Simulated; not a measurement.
# S10Si6, LDA: a self-consistent calculation at fixed positions

Program: an electronic-structure code (development build), plane waves with its own PAW datasets. The cell is a known structure type with other elements put in, at an estimated volume. It was generated, and needn't be a real material.

## Input

Lengths are in Å, energies in eV and positions fractional. Keys for the starting density, mixing and convergence are left out.

```yaml
crystal:
  lattice:
    - [8.209486, 0.0, 0.0]
    - [-4.104743, 7.109623, 0.0]
    - [0.0, 0.0, 5.541905]
  atoms:
    - { symbol: S, position: [0.24, 0.0, 0.25] }
    - { symbol: S, position: [0.24, 0.24, 0.75] }
    - { symbol: S, position: [0.0, 0.24, 0.25] }
    - { symbol: S, position: [0.76, 0.0, 0.75] }
    - { symbol: S, position: [0.76, 0.76, 0.25] }
    - { symbol: S, position: [0.0, 0.76, 0.75] }
    - { symbol: S, position: [0.3333, 0.6667, 0.0] }
    - { symbol: S, position: [0.6666, 0.3333, 0.5] }
    - { symbol: S, position: [0.6667, 0.3333, 0.0] }
    - { symbol: S, position: [0.3334, 0.6667, 0.5] }
    - { symbol: Si, position: [0.62, 0.0, 0.25] }
    - { symbol: Si, position: [0.62, 0.62, 0.75] }
    - { symbol: Si, position: [0.0, 0.62, 0.25] }
    - { symbol: Si, position: [0.38, 0.0, 0.75] }
    - { symbol: Si, position: [0.38, 0.38, 0.25] }
    - { symbol: Si, position: [0.0, 0.38, 0.75] }
kpoints:
  mp_grid: { grid: [3, 3, 3], shift: [0.0, 0.0, 0.0] }
magnetization:
  spin_polarized: false
scf:
  occupations: { method: cold, width: 0.0138 }
  lower_state_search: "off"
hamiltonian:
  pseudopotentials: { kind: paw }
  xc: lda
basis:
  ecutwfc: 420
```

## Result

- Free energy: -12337.8553 eV per cell, -771.1160 eV per atom (its zero depends on the PAW datasets)
- Energy extrapolated to zero smearing: -12337.8552 eV per cell
- Valence electrons: 84
- k-points at the start of the run: 10
- Spin: not polarised

Electrons near each atom are the smooth valence density's integral over a sphere (radii in Å: S 1.32, Si 1.40). The spheres may overlap, only waves up to 11 Å⁻¹ are summed, and the values aren't ionic charges.

| Atom | Electrons |
|---|---|
| S 1 | 4.98 |
| S 2 | 4.98 |
| S 3 | 4.98 |
| S 4 | 4.98 |
| S 5 | 4.98 |
| S 6 | 4.98 |
| S 7 | 5.03 |
| S 8 | 5.03 |
| S 9 | 5.03 |
| S 10 | 5.03 |
| Si 11 | 2.63 |
| Si 12 | 2.63 |
| Si 13 | 2.63 |
| Si 14 | 2.63 |
| Si 15 | 2.63 |
| Si 16 | 2.63 |

Long-wave Fourier components of the smooth valence density, as its integral over the cell times exp(-iG·r), in electrons:

| h k l | d, Å | Re | Im |
|---|---|---|---|
| 1 0 0 | 7.110 | -1.43 | 0.00 |
| 1 -1 0 | 7.110 | -1.43 | 0.00 |
| 0 1 0 | 7.110 | -1.43 | 0.00 |
| 2 -1 0 | 4.105 | 3.47 | 0.00 |
| 1 1 0 | 4.105 | 3.47 | 0.00 |
| 1 -2 0 | 4.105 | 3.47 | 0.00 |
| 2 0 0 | 3.555 | -9.75 | 0.00 |
| 2 -2 0 | 3.555 | -9.75 | 0.00 |
| 0 2 0 | 3.555 | -9.75 | 0.00 |
| 2 -1 1 | 3.299 | 5.57 | 0.00 |
| 2 -1 -1 | 3.299 | -5.57 | 0.00 |
| 1 1 1 | 3.299 | -5.57 | 0.00 |
| 1 1 -1 | 3.299 | 5.57 | 0.00 |
| 1 -2 1 | 3.299 | -5.57 | 0.00 |

This state isn't known to be the ground state.
